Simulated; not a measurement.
# S2PtRb2, PBE: a self-consistent calculation at fixed positions

Program: an electronic-structure code (development build), plane waves with its own PAW datasets. The cell is strained, with displaced atoms. It was generated, and needn't be a real material.

## Input

Lengths are in Å, energies in eV and positions fractional. Keys for the starting density, mixing and convergence are left out.

```yaml
crystal:
  lattice:
    - [0.039426, -0.04492, 3.601818]
    - [4.920001, -3.756975, 1.899589]
    - [4.813106, 3.666127, -1.792685]
  atoms:
    - { symbol: S, position: [0.722323, 0.795072, 0.227626] }
    - { symbol: S, position: [0.287527, 0.2134, 0.802893] }
    - { symbol: Pt, position: [0.007393, 0.010077, 0.992837] }
    - { symbol: Rb, position: [0.513235, 0.68303, 0.704618] }
    - { symbol: Rb, position: [0.498409, 0.312268, 0.299912] }
kpoints:
  mp_grid: { grid: [6, 3, 3], shift: [0.5, 0.0, 0.5] }
magnetization:
  spin_polarized: false
scf:
  occupations: { method: fermi_dirac }
  lower_state_search: "off"
hamiltonian:
  pseudopotentials: { kind: paw }
  xc: pbe
basis:
  ecutwfc: 420
```

## Result

- Free energy: -20866.2372 eV per cell, -4173.2474 eV per atom (its zero depends on the PAW datasets)
- Energy extrapolated to zero smearing: -20866.2369 eV per cell
- Valence electrons: 48
- k-points at the start of the run: 27
- Spin: not polarised

Electrons near each atom are the smooth valence density's integral over a sphere (radii in Å: S 1.32, Pt 1.40, Rb 1.40). The spheres may overlap, only waves up to 11 Å⁻¹ are summed, and the values aren't ionic charges.

| Atom | Electrons |
|---|---|
| S 1 | 5.37 |
| S 2 | 5.53 |
| Pt 3 | 17.15 |
| Rb 4 | 7.49 |
| Rb 5 | 7.49 |

Long-wave Fourier components of the smooth valence density, as the integral over the cell of the density times exp(-iG·r), in electrons:

| h k l | d, Å | Re | Im |
|---|---|---|---|
| 0 1 0 | 5.930 | 12.6 | -1.13 |
| 0 0 1 | 5.827 | 13.7 | 0.52 |
| 0 1 1 | 4.865 | 13.8 | -1.36 |
| 0 1 -1 | 3.688 | 16.7 | -1.52 |
| 1 1 0 | 3.401 | 8.89 | -1.02 |
| 1 0 -1 | 3.353 | 8.74 | -1.60 |
| 1 1 -1 | 3.267 | 0.70 | -1.80 |
| 1 0 0 | 3.205 | 1.40 | -0.16 |
| 0 2 1 | 2.989 | 19.4 | -0.98 |
| 0 2 0 | 2.965 | 0.47 | -1.28 |
| 0 1 2 | 2.949 | 18.4 | -0.05 |
| 0 0 2 | 2.914 | -0.51 | 1.99 |
| 1 2 0 | 2.748 | 13.9 | -1.63 |
| 1 1 1 | 2.690 | 14.7 | -0.72 |

This state isn't known to be the ground state.
